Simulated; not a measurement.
# Ta2O7K2Sr, r2SCAN: a self-consistent calculation at fixed positions

Program: an electronic-structure code (development build), plane waves with its own PAW datasets. The cell is a slab in vacuum. It was generated, and needn't be a real material.

## Input

Lengths are in Å, energies in eV and positions fractional. Keys for the starting density, mixing and convergence are left out.

```yaml
crystal:
  lattice:
    - [11.433616, 0.0, 0.0]
    - [-0.621172, -3.889125, 0.0]
    - [0.0, 0.0, 20.37323276]
  atoms:
    - { symbol: Ta, position: [0.826444, 0.433093, 0.46862487] }
    - { symbol: Ta, position: [0.196125, 0.576719, 0.43048298] }
    - { symbol: O, position: [0.366276, 0.673363, 0.4172141] }
    - { symbol: O, position: [0.659306, 0.362547, 0.48266632] }
    - { symbol: O, position: [0.018401, 0.525513, 0.45021917] }
    - { symbol: O, position: [0.182183, 0.09568, 0.43143088] }
    - { symbol: O, position: [0.203936, 0.631214, 0.53032811] }
    - { symbol: O, position: [0.853127, 0.936257, 0.46334386] }
    - { symbol: O, position: [0.872723, 0.480213, 0.55963909] }
    - { symbol: K, position: [0.413249, 0.215804, 0.50471694] }
    - { symbol: K, position: [0.662266, 0.861294, 0.5827859] }
    - { symbol: Sr, position: [0.041767, 0.04189, 0.54672086] }
kpoints:
  mp_grid: { grid: [2, 5, 1], shift: [0.0, 0.5, 0.0] }
magnetization:
  spin_polarized: false
scf:
  occupations: { method: methfessel_paxton, width: 0.0158 }
  lower_state_search: "off"
hamiltonian:
  pseudopotentials: { kind: paw }
  xc: r2scan
efield:
  axis: 3
  dipole_correction: true
basis:
  ecutwfc: 500
```

## Result

- Free energy: -30518.5634 eV per cell, -2543.2136 eV per atom (its zero depends on the PAW datasets)
- Energy extrapolated to zero smearing: -30518.5634 eV per cell
- Valence electrons: 96
- k-points at the start of the run: 6
- Spin: not polarised

Electrons near each atom are the smooth valence density's integral over a sphere (radii in Å: Ta 1.40, O 0.95, K 1.40, Sr 1.40). The spheres may overlap, only waves up to 11 Å⁻¹ are summed, and the values aren't ionic charges.

| Atom | Electrons |
|---|---|
| Ta 1 | 11.63 |
| Ta 2 | 11.65 |
| O 3 | 5.63 |
| O 4 | 5.67 |
| O 5 | 5.72 |
| O 6 | 5.82 |
| O 7 | 5.62 |
| O 8 | 5.79 |
| O 9 | 5.68 |
| K 10 | 7.84 |
| K 11 | 7.81 |
| Sr 12 | 7.98 |

Long-wave Fourier components of the smooth valence density, as the integral over the cell of the density times exp(-iG·r), in electrons:

| h k l | d, Å | Re | Im |
|---|---|---|---|
| 0 0 1 | 20.373 | -89.5 | -6.69 |
| 1 0 0 | 11.290 | 17.5 | -2.64 |
| 0 0 2 | 10.187 | 72.0 | 12.1 |
| 1 0 1 | 9.875 | -25.5 | -0.03 |
| 1 0 -1 | 9.875 | -7.73 | 3.63 |
| 1 0 2 | 7.563 | 28.7 | 3.75 |
| 1 0 -2 | 7.563 | -0.41 | -2.84 |
| 0 0 3 | 6.791 | -47.8 | -15.2 |
| 1 0 3 | 5.819 | -25.0 | -7.56 |
| 1 0 -3 | 5.819 | 4.75 | 0.73 |
| 2 0 0 | 5.645 | -14.7 | 1.35 |
| 2 0 1 | 5.440 | 16.1 | 2.24 |
| 2 0 -1 | 5.440 | 10.5 | -6.07 |
| 0 0 4 | 5.093 | 22.9 | 15.7 |

This state isn't known to be the ground state.
